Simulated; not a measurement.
# Y2Ir4, PBE with spin-orbit coupling: a self-consistent calculation at fixed positions

Program: an electronic-structure code (development build), plane waves with its own PAW datasets. The cell is a known structure type with other elements put in, then strained and with its atoms displaced. It was generated, and needn't be a real material.

## Input

Lengths are in Å, energies in eV and positions fractional. Keys for the starting density, mixing and convergence are left out.

```yaml
crystal:
  lattice:
    - [0.046692, 3.625592, 3.663091]
    - [3.954044, -0.003802, 3.713585]
    - [3.981267, 3.703309, -0.031026]
  atoms:
    - { symbol: "Y", position: [0.011392, 0.972802, 0.024297] }
    - { symbol: "Y", position: [0.275343, 0.254579, 0.260653] }
    - { symbol: Ir, position: [0.622706, 0.640629, 0.631337], spin: 1, spin_axis: [0.73219, 0.68107, -0.00571] }
    - { symbol: Ir, position: [0.127774, 0.64626, 0.628874], spin: 1, spin_axis: [0.73219, 0.68107, -0.00571] }
    - { symbol: Ir, position: [0.639534, 0.595508, 0.121349], spin: 1, spin_axis: [0.73219, 0.68107, -0.00571] }
    - { symbol: Ir, position: [0.607545, 0.127822, 0.619346], spin: 1, spin_axis: [0.73219, 0.68107, -0.00571] }
kpoints:
  mp_grid: { grid: [4, 4, 4], shift: [0.0, 0.5, 0.5] }
magnetization:
  noncollinear: true
  spin_orbit: true
scf:
  occupations: { method: fermi_dirac }
hamiltonian:
  pseudopotentials: { kind: paw_fr }
  xc: pbe
basis:
  ecutwfc: 420
```

## Result

- Free energy: -55571.7565 eV per cell, -9261.9594 eV per atom (its zero depends on the PAW datasets)
- Energy extrapolated to zero smearing: -55571.6873 eV per cell
- Valence electrons: 90
- k-points at the start of the run: 64
- Spin: spinor wavefunctions, with every site's spin moment under 0.01 μB

Electrons near each atom are the smooth valence density's integral over a sphere (radii in Å: Y 1.40, Ir 1.40). The spheres may overlap, only waves up to 11 Å⁻¹ are summed, and the values aren't ionic charges.

| Atom | Electrons |
|---|---|
| Y 1 | 9.01 |
| Y 2 | 9.06 |
| Ir 3 | 16.20 |
| Ir 4 | 16.16 |
| Ir 5 | 16.17 |
| Ir 6 | 16.18 |

Long-wave Fourier components of the smooth valence density, as its integral over the cell times exp(-iG·r), in electrons:

| h k l | d, Å | Re | Im |
|---|---|---|---|
| 0 0 1 | 4.402 | -11.2 | 10.4 |
| 0 1 0 | 4.361 | -10.8 | 12.3 |
| 1 1 1 | 4.349 | -7.15 | -13.2 |
| 1 0 0 | 4.280 | -12.5 | 9.92 |
| 0 1 1 | 3.944 | -6.41 | 0.81 |
| 1 1 0 | 3.703 | 0.89 | 1.77 |
| 1 0 1 | 3.665 | 2.71 | 0.10 |
| 1 1 2 | 2.711 | 8.66 | -2.54 |
| 1 2 1 | 2.707 | 8.31 | 0.18 |
| 1 0 -1 | 2.692 | 9.00 | 2.02 |
| 1 -1 0 | 2.659 | 8.46 | -5.23 |
| 0 1 -1 | 2.634 | 8.56 | -0.79 |
| 2 1 1 | 2.577 | 8.04 | 2.45 |
| 0 1 2 | 2.362 | 15.6 | 12.6 |

This state isn't known to be the ground state.
